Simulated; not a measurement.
# Cr2F6TiSe2, PBE: a self-consistent calculation at fixed positions

Program: an electronic-structure code (development build), plane waves with its own PAW datasets. The cell is a stack of two films. It was generated, and needn't be a real material.

## Input

Lengths are in Å, energies in eV and positions fractional. Keys for the starting density, mixing and convergence are left out.

```yaml
crystal:
  lattice:
    - [4.159406, 0.044546, -0.188581]
    - [-2.121319, -3.853855, 0.042811]
    - [-0.479981, 0.140243, 10.881741]
  atoms:
    - { symbol: Cr, position: [0.88193, 0.21267, 0.166898] }
    - { symbol: Cr, position: [0.578972, 0.633539, 0.402081] }
    - { symbol: F, position: [0.038991, 0.837182, 0.467434] }
    - { symbol: F, position: [0.130415, 0.006832, 0.127542] }
    - { symbol: F, position: [0.541255, 0.907551, 0.278348] }
    - { symbol: F, position: [0.126653, 0.404797, 0.391554] }
    - { symbol: F, position: [0.7047, 0.488402, 0.216035] }
    - { symbol: F, position: [0.208669, 0.544113, 0.041442] }
    - { symbol: Ti, position: [0.866694, 0.159012, 0.757146] }
    - { symbol: Se, position: [0.514719, 0.470527, 0.860413] }
    - { symbol: Se, position: [0.177267, 0.837878, 0.665275] }
kpoints:
  mp_grid: { grid: [5, 5, 2], shift: [0.5, 0.5, 0.0] }
magnetization:
  spin_polarized: false
scf:
  occupations: { method: fermi_dirac }
  lower_state_search: "off"
hamiltonian:
  pseudopotentials: { kind: paw }
  xc: pbe
basis:
  ecutwfc: 420
```

## Result

- Free energy: -25039.4890 eV per cell, -2276.3172 eV per atom (its zero depends on the PAW datasets)
- Energy extrapolated to zero smearing: -25039.1715 eV per cell
- Valence electrons: 114
- k-points at the start of the run: 26
- Spin: not polarised

Electrons near each atom are the smooth valence density's integral over a sphere (radii in Å: Cr 1.40, F 0.96, Ti 1.40, Se 1.40). The spheres may overlap, only waves up to 11 Å⁻¹ are summed, and the values aren't ionic charges.

| Atom | Electrons |
|---|---|
| Cr 1 | 14.08 |
| Cr 2 | 14.87 |
| F 3 | 6.76 |
| F 4 | 6.70 |
| F 5 | 6.76 |
| F 6 | 6.80 |
| F 7 | 6.72 |
| F 8 | 6.62 |
| Ti 9 | 10.67 |
| Se 10 | 14.92 |
| Se 11 | 15.03 |

Long-wave Fourier components of the smooth valence density, as its integral over the cell times exp(-iG·r), in electrons:

| h k l | d, Å | Re | Im |
|---|---|---|---|
| 0 0 1 | 10.846 | -2.00 | -8.71 |
| 0 0 2 | 5.423 | -20.5 | 2.07 |
| 0 1 0 | 3.830 | -8.34 | 4.87 |
| 1 -1 0 | 3.682 | 7.02 | 6.54 |
| 0 1 -1 | 3.643 | -4.16 | -23.0 |
| 0 0 3 | 3.615 | -9.67 | -18.9 |
| 1 0 0 | 3.611 | 5.34 | -0.51 |
| 0 1 1 | 3.580 | -9.14 | -16.4 |
| 1 -1 -1 | 3.559 | -12.3 | 5.28 |
| 1 0 -1 | 3.524 | -13.4 | 3.23 |
| 1 -1 1 | 3.419 | 12.7 | 6.51 |
| 1 0 1 | 3.336 | 7.62 | 2.37 |
| 0 1 -2 | 3.170 | -7.26 | 37.6 |
| 1 -1 -2 | 3.145 | 19.4 | -26.8 |

This state isn't known to be the ground state.
